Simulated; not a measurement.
# SrSb3Cd, PBE: a self-consistent calculation at fixed positions

Program: an electronic-structure code (development build), plane waves with its own PAW datasets. The cell is a known structure type with other elements put in, then strained and with its atoms displaced. It was generated, and needn't be a real material.

## Input

Lengths are in Å, energies in eV and positions fractional. Keys for the starting density, mixing and convergence are left out.

```yaml
crystal:
  lattice:
    - [0.000764, 4.981807, -0.039167]
    - [4.914586, 0.000764, -0.002473]
    - [2.461004, 2.544025, -6.730542]
  atoms:
    - { symbol: Sr, position: [0.961043, 0.950379, 0.01593] }
    - { symbol: Sb, position: [0.579496, 0.683233, 0.770667] }
    - { symbol: Sb, position: [0.407694, 0.420294, 0.199212] }
    - { symbol: Sb, position: [0.776152, 0.239411, 0.465782] }
    - { symbol: Cd, position: [0.213929, 0.735341, 0.521042] }
kpoints:
  mp_grid: { grid: [4, 4, 3], shift: [0.0, 0.0, 0.0] }
magnetization:
  spin_polarized: false
scf:
  occupations: { method: fermi_dirac }
  lower_state_search: "off"
hamiltonian:
  pseudopotentials: { kind: paw }
  xc: pbe
basis:
  ecutwfc: 420
```

## Result

- Free energy: -31252.8749 eV per cell, -6250.5750 eV per atom (its zero depends on the PAW datasets)
- Energy extrapolated to zero smearing: -31252.8183 eV per cell
- Valence electrons: 75
- k-points at the start of the run: 26
- Spin: not polarised

Electrons near each atom are the smooth valence density's integral over a sphere (radii in Å: Sr 1.40, Sb 1.40, Cd 1.40). The spheres may overlap, only waves up to 11 Å⁻¹ are summed, and the values aren't ionic charges.

| Atom | Electrons |
|---|---|
| Sr 1 | 7.95 |
| Sb 2 | 13.11 |
| Sb 3 | 13.09 |
| Sb 4 | 13.01 |
| Cd 5 | 18.64 |

Long-wave Fourier components of the smooth valence density, as its integral over the cell times exp(-iG·r), in electrons:

| h k l | d, Å | Re | Im |
|---|---|---|---|
| 0 0 1 | 6.709 | -17.1 | -0.68 |
| 1 0 1 | 4.694 | -10.5 | 3.69 |
| 1 0 0 | 4.646 | -7.97 | -3.85 |
| 0 1 1 | 4.616 | -17.1 | 0.63 |
| 0 1 0 | 4.613 | -9.41 | 12.1 |
| 1 1 1 | 3.499 | -0.04 | -5.28 |
| 1 -1 0 | 3.498 | -1.14 | 6.74 |
| 0 0 2 | 3.354 | 10.6 | -4.09 |
| 1 0 2 | 3.354 | 12.4 | -2.43 |
| 0 1 2 | 3.309 | 17.5 | 5.56 |
| 0 1 -1 | 3.306 | 19.2 | -6.80 |
| 1 0 -1 | 3.302 | 2.09 | 5.88 |
| 1 1 2 | 3.118 | 31.2 | 4.95 |
| 1 -1 1 | 3.115 | 26.6 | -1.43 |

This state isn't known to be the ground state.
